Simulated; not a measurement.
# Rb4As2B8Li2, PBE: a self-consistent calculation at fixed positions

Program: an electronic-structure code (development build), plane waves with its own PAW datasets. The cell is a known structure type with other elements put in, at an estimated volume. It was generated, and needn't be a real material.

## Input

Lengths are in Å, energies in eV and positions fractional. Keys for the starting density, mixing and convergence are left out.

```yaml
crystal:
  lattice:
    - [5.720109, 0.0, 0.0]
    - [2.860054, -5.754011, 0.0]
    - [0.0, 0.0, -7.786659]
  atoms:
    - { symbol: Rb, position: [0.3959, 0.2082, 0.0] }
    - { symbol: Rb, position: [0.6041, 0.7918, 0.5] }
    - { symbol: As, position: [0.3104, 0.3792, 0.5551] }
    - { symbol: As, position: [0.6896, 0.6208, 0.0551] }
    - { symbol: B, position: [0.1679, 0.6642, 0.5228] }
    - { symbol: B, position: [0.8321, 0.3358, 0.0228] }
    - { symbol: Rb, position: [0.9422, 0.1156, 0.3465] }
    - { symbol: Rb, position: [0.0578, 0.8844, 0.8465] }
    - { symbol: B, position: [0.3682, 0.2636, 0.3581] }
    - { symbol: B, position: [0.6318, 0.7364, 0.8581] }
    - { symbol: Li, position: [0.7935, 0.413, 0.7676] }
    - { symbol: Li, position: [0.2065, 0.587, 0.2676] }
    - { symbol: B, position: [0.1182, 0.2922, 0.6604] }
    - { symbol: B, position: [0.8818, 0.7078, 0.1604] }
    - { symbol: B, position: [0.5896, 0.2922, 0.6604] }
    - { symbol: B, position: [0.4104, 0.7078, 0.1604] }
kpoints:
  mp_grid: { grid: [4, 3, 3], shift: [0.0, 0.0, 0.5] }
magnetization:
  spin_polarized: false
scf:
  occupations: { method: fermi_dirac, width: 0.0686 }
  lower_state_search: "off"
hamiltonian:
  pseudopotentials: { kind: paw }
  xc: pbe
basis:
  ecutwfc: 420
```

## Result

- Free energy: -24400.2162 eV per cell, -1525.0135 eV per atom (its zero depends on the PAW datasets)
- Energy extrapolated to zero smearing: -24400.1853 eV per cell
- Valence electrons: 96
- k-points at the start of the run: 14
- Spin: not polarised

Electrons near each atom are the smooth valence density's integral over a sphere (radii in Å: Rb 1.40, As 1.40, B 1.15, Li 1.40). The spheres may overlap, only waves up to 11 Å⁻¹ are summed, and the values aren't ionic charges.

| Atom | Electrons |
|---|---|
| Rb 1 | 7.57 |
| Rb 2 | 7.57 |
| As 3 | 16.30 |
| As 4 | 16.30 |
| B 5 | 3.10 |
| B 6 | 3.10 |
| Rb 7 | 7.56 |
| Rb 8 | 7.56 |
| B 9 | 3.07 |
| B 10 | 3.07 |
| Li 11 | 4.09 |
| Li 12 | 4.09 |
| B 13 | 3.11 |
| B 14 | 3.11 |
| B 15 | 3.11 |
| B 16 | 3.11 |

Long-wave Fourier components of the smooth valence density, as its integral over the cell times exp(-iG·r), in electrons:

| h k l | d, Å | Re | Im |
|---|---|---|---|
| 0 1 0 | 5.754 | -14.7 | 0.00 |
| 1 0 0 | 5.122 | -7.52 | 0.00 |
| 1 1 0 | 5.122 | -7.52 | 0.00 |
| 0 1 1 | 4.628 | 4.72 | 11.8 |
| 0 1 -1 | 4.628 | -4.72 | 11.8 |
| 1 0 1 | 4.279 | 5.05 | 17.8 |
| 1 0 -1 | 4.279 | -5.05 | 17.8 |
| 1 1 1 | 4.279 | -5.04 | -17.8 |
| 1 1 -1 | 4.279 | 5.04 | -17.8 |
| 0 0 2 | 3.893 | 19.8 | -7.85 |
| 0 1 2 | 3.224 | -9.06 | 17.1 |
| 0 1 -2 | 3.224 | -9.06 | -17.1 |
| 1 2 0 | 3.186 | 23.4 | 0.00 |
| 1 -1 0 | 3.186 | 23.4 | 0.00 |

This state isn't known to be the ground state.
